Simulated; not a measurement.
# S2Ru2Sb2, PBE with spin-orbit coupling: a self-consistent calculation at fixed positions

Program: an electronic-structure code (development build), plane waves with its own PAW datasets. The cell is a known structure type with other elements put in, at an estimated volume. It was generated, and needn't be a real material.

## Input

Lengths are in Å, energies in eV and positions fractional. Keys for the starting density, mixing and convergence are left out.

```yaml
crystal:
  lattice:
    - [2.11743951, 3.66751007, 0.0]
    - [-2.11743951, 3.66751007, 0.0]
    - [0.0, 0.0, 8.30495405]
  atoms:
    - { symbol: S, position: [0.0, 0.0, 0.0] }
    - { symbol: S, position: [0.0, 0.0, 0.5] }
    - { symbol: Ru, position: [0.3333, 0.3334, 0.25], spin: 2, spin_axis: [0.5, 0.86603, 0.0] }
    - { symbol: Ru, position: [0.6666, 0.6667, 0.75], spin: 2, spin_axis: [0.5, 0.86603, 0.0] }
    - { symbol: Sb, position: [0.3333, 0.3334, 0.75] }
    - { symbol: Sb, position: [0.6666, 0.6667, 0.25] }
kpoints:
  mp_grid: { grid: [5, 5, 2], shift: [0.0, 0.0, 0.0] }
magnetization:
  noncollinear: true
  spin_orbit: true
scf:
  occupations: { method: fermi_dirac, width: 0.058 }
hamiltonian:
  pseudopotentials: { kind: paw_fr }
  xc: pbe
basis:
  ecutwfc: 420
```

## Result

The moments were held by a constraint that the input above leaves out: spin_locking {"lock_directions": true}.

- Free energy: -26533.5777 eV per cell, -4422.2630 eV per atom (its zero depends on the PAW datasets)
- Energy extrapolated to zero smearing: -26533.5379 eV per cell
- Valence electrons: 74
- k-points at the start of the run: 26
- Spin: spinor wavefunctions, with every site's spin moment under 0.01 μB

Electrons near each atom are the smooth valence density's integral over a sphere (radii in Å: S 1.32, Ru 1.40, Sb 1.40). The spheres may overlap, only waves up to 11 Å⁻¹ are summed, and the values aren't ionic charges.

| Atom | Electrons |
|---|---|
| S 1 | 4.98 |
| S 2 | 4.98 |
| Ru 3 | 15.25 |
| Ru 4 | 15.25 |
| Sb 5 | 13.35 |
| Sb 6 | 13.35 |

Long-wave Fourier components of the smooth valence density, as its integral over the cell times exp(-iG·r), in electrons:

| h k l | d, Å | Re | Im |
|---|---|---|---|
| 0 0 2 | 4.152 | -38.5 | 0.00 |
| 0 1 0 | 3.667 | -14.7 | 0.01 |
| 1 0 0 | 3.667 | -14.7 | -0.01 |
| 1 1 0 | 3.667 | -14.7 | 0.00 |
| 0 1 1 | 3.355 | -1.77 | 0.00 |
| 0 1 -1 | 3.355 | 1.77 | 0.00 |
| 1 0 1 | 3.355 | -1.77 | 0.00 |
| 1 0 -1 | 3.355 | 1.77 | 0.00 |
| 1 1 1 | 3.355 | 1.77 | 0.00 |
| 1 1 -1 | 3.355 | -1.77 | 0.00 |
| 0 1 2 | 2.749 | 21.5 | -0.01 |
| 0 1 -2 | 2.749 | 21.5 | -0.01 |
| 1 0 2 | 2.749 | 21.5 | 0.01 |
| 1 0 -2 | 2.749 | 21.5 | 0.01 |
